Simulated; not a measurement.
# LiC2, r2SCAN: a self-consistent calculation at fixed positions

Program: an electronic-structure code (development build), plane waves with its own PAW datasets. The cell is a crystal's, with a point defect. It was generated, and needn't be a real material.

## Input

Lengths are in Å, energies in eV and positions fractional. Keys for the starting density, mixing and convergence are left out.

```yaml
crystal:
  lattice:
    - [-0.023305, 3.122966, -0.130683]
    - [2.994604, -0.023305, -0.085247]
    - [1.557592, 1.660119, -2.921893]
  atoms:
    - { symbol: Li, position: [0.003143, 0.022872, 0.979996] }
    - { symbol: C, position: [0.394897, 0.362014, 0.212685] }
    - { symbol: C, position: [0.57829, 0.631839, 0.780081] }
kpoints:
  mp_grid: { grid: [7, 7, 6], shift: [0.0, 0.5, 0.0] }
magnetization:
  spin_polarized: false
scf:
  occupations: { method: fermi_dirac }
  lower_state_search: "off"
hamiltonian:
  pseudopotentials: { kind: paw }
  xc: r2scan
basis:
  ecutwfc: 500
```

## Result

- Free energy: -704.4650 eV per cell, -234.8217 eV per atom (its zero depends on the PAW datasets)
- Energy extrapolated to zero smearing: -704.4432 eV per cell
- Valence electrons: 11
- k-points at the start of the run: 148
- Spin: not polarised

Electrons near each atom are the smooth valence density's integral over a sphere (radii in Å: Li 1.40, C 1.06). The spheres may overlap, only waves up to 11 Å⁻¹ are summed, and the values aren't ionic charges.

| Atom | Electrons |
|---|---|
| Li 1 | 3.53 |
| C 2 | 4.20 |
| C 3 | 4.21 |

Long-wave Fourier components of the smooth valence density, as its integral over the cell times exp(-iG·r), in electrons:

| h k l | d, Å | Re | Im |
|---|---|---|---|
| 1 0 1 | 2.823 | -1.23 | -0.14 |
| 0 0 1 | 2.804 | 2.76 | 0.25 |
| 0 1 1 | 2.701 | -1.79 | -0.18 |
| 1 0 0 | 2.633 | -1.58 | -0.32 |
| 0 1 0 | 2.581 | -0.87 | -0.30 |
| 1 -1 0 | 2.178 | 4.35 | 0.38 |
| 1 1 1 | 2.138 | 4.34 | 0.30 |
| 1 1 2 | 1.784 | 1.91 | 0.20 |
| 1 -1 1 | 1.734 | 1.37 | 0.35 |
| 1 -1 -1 | 1.706 | 2.11 | 0.03 |
| 1 0 2 | 1.664 | 1.74 | 0.36 |
| 1 1 0 | 1.627 | 1.64 | -0.18 |
| 0 1 2 | 1.626 | 1.50 | 0.14 |
| 2 0 1 | 1.558 | 2.37 | 0.33 |

This state isn't known to be the ground state.
